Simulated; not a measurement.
# N2Fe4O8, PBE +U: a self-consistent calculation at fixed positions

Program: an electronic-structure code (development build), plane waves with its own PAW datasets. The cell is a known structure type with other elements put in, then strained and with its atoms displaced. It was generated, and needn't be a real material.

## Input

Lengths are in Å, energies in eV and positions fractional. Keys for the starting density, mixing and convergence are left out.

```yaml
crystal:
  lattice:
    - [-0.059492, 5.454206, 0.075887]
    - [4.931105, -2.779093, -0.070228]
    - [0.031288, -0.064273, -4.559555]
  atoms:
    - { symbol: "N", position: [0.332956, 0.681337, 0.09756] }
    - { symbol: "N", position: [0.659131, 0.322537, 0.883916] }
    - { symbol: Fe, position: [0.002253, 0.0103, 0.00316], spin: 4.0 }
    - { symbol: Fe, position: [0.49865, 0.985464, 0.501787], spin: 4.0 }
    - { symbol: Fe, position: [0.495561, 0.49481, 0.502938], spin: 4.0 }
    - { symbol: Fe, position: [0.993577, 0.48834, 0.488018], spin: 4.0 }
    - { symbol: O, position: [0.816263, 0.63208, 0.77338] }
    - { symbol: O, position: [0.18908, 0.352175, 0.217363] }
    - { symbol: O, position: [0.336336, 0.671367, 0.76986] }
    - { symbol: O, position: [0.676134, 0.336757, 0.229708] }
    - { symbol: O, position: [0.363836, 0.185908, 0.770366] }
    - { symbol: O, position: [0.18783, 0.81465, 0.218759] }
    - { symbol: O, position: [0.645552, 0.827893, 0.230071] }
    - { symbol: O, position: [0.800498, 0.166677, 0.78425] }
kpoints:
  mp_grid: { grid: [4, 4, 4], shift: [0.0, 0.5, 0.5] }
magnetization:
  spin_polarized: true
scf:
  occupations: { method: fermi_dirac }
  lower_state_search: full
hamiltonian:
  pseudopotentials: { kind: paw }
  xc: pbe
  hubbard:
    projectors: all-electron-ortho-atomic
    sites: [{ species: Fe, l: d, u_eff: 5.37 }]
basis:
  ecutwfc: 420
```

## Result

- Free energy: -23200.1423 eV per cell, -1657.1530 eV per atom (its zero depends on the PAW datasets)
- Energy extrapolated to zero smearing: -23200.0933 eV per cell
- Valence electrons: 122
- k-points at the start of the run: 32
- Spin: collinear
- Total spin moment of the cell: about 1.1 μB

Electrons near each atom are the smooth valence density's integral over a sphere (radii in Å: N 1.02, Fe 1.40, O 0.95). The spheres may overlap, only waves up to 11 Å⁻¹ are summed, and the values aren't ionic charges. The spin moments are the program's own, from other spheres that don't overlap.

| Atom | Electrons | Spin moment, μB |
|---|---|---|
| N 1 | 5.13 | 0.15 |
| N 2 | 5.16 | 0.06 |
| Fe 3 | 15.94 | -3.21 |
| Fe 4 | 16.46 | 3.25 |
| Fe 5 | 16.41 | 3.25 |
| Fe 6 | 16.22 | -3.21 |
| O 7 | 5.74 | 0.08 |
| O 8 | 5.75 | 0.19 |
| O 9 | 5.82 | 0.05 |
| O 10 | 5.77 | 0.04 |
| O 11 | 5.83 | 0.06 |
| O 12 | 5.85 | 0.03 |
| O 13 | 5.76 | 0.11 |
| O 14 | 5.82 | 0.03 |

Long-wave Fourier components of the smooth valence density, as its integral over the cell times exp(-iG·r), in electrons:

| h k l | d, Å | Re | Im |
|---|---|---|---|
| 0 1 0 | 4.900 | -6.32 | -1.19 |
| 1 -1 0 | 4.808 | -7.67 | 2.10 |
| 1 0 0 | 4.722 | -8.15 | 0.23 |
| 0 0 1 | 4.558 | -14.2 | -0.62 |
| 1 -1 -1 | 3.360 | 15.0 | -0.87 |
| 0 1 1 | 3.359 | 26.4 | -0.31 |
| 0 1 -1 | 3.316 | 16.5 | -1.06 |
| 1 0 -1 | 3.309 | 26.5 | 1.79 |
| 1 -1 1 | 3.258 | 25.7 | 0.20 |
| 1 0 1 | 3.251 | 16.0 | -2.96 |
| 1 -2 0 | 2.829 | 6.16 | 4.88 |
| 1 1 0 | 2.776 | 6.06 | -1.85 |
| 2 -1 0 | 2.726 | 6.28 | -1.55 |
| 0 2 0 | 2.450 | 22.2 | 2.59 |

This state isn't known to be the ground state.
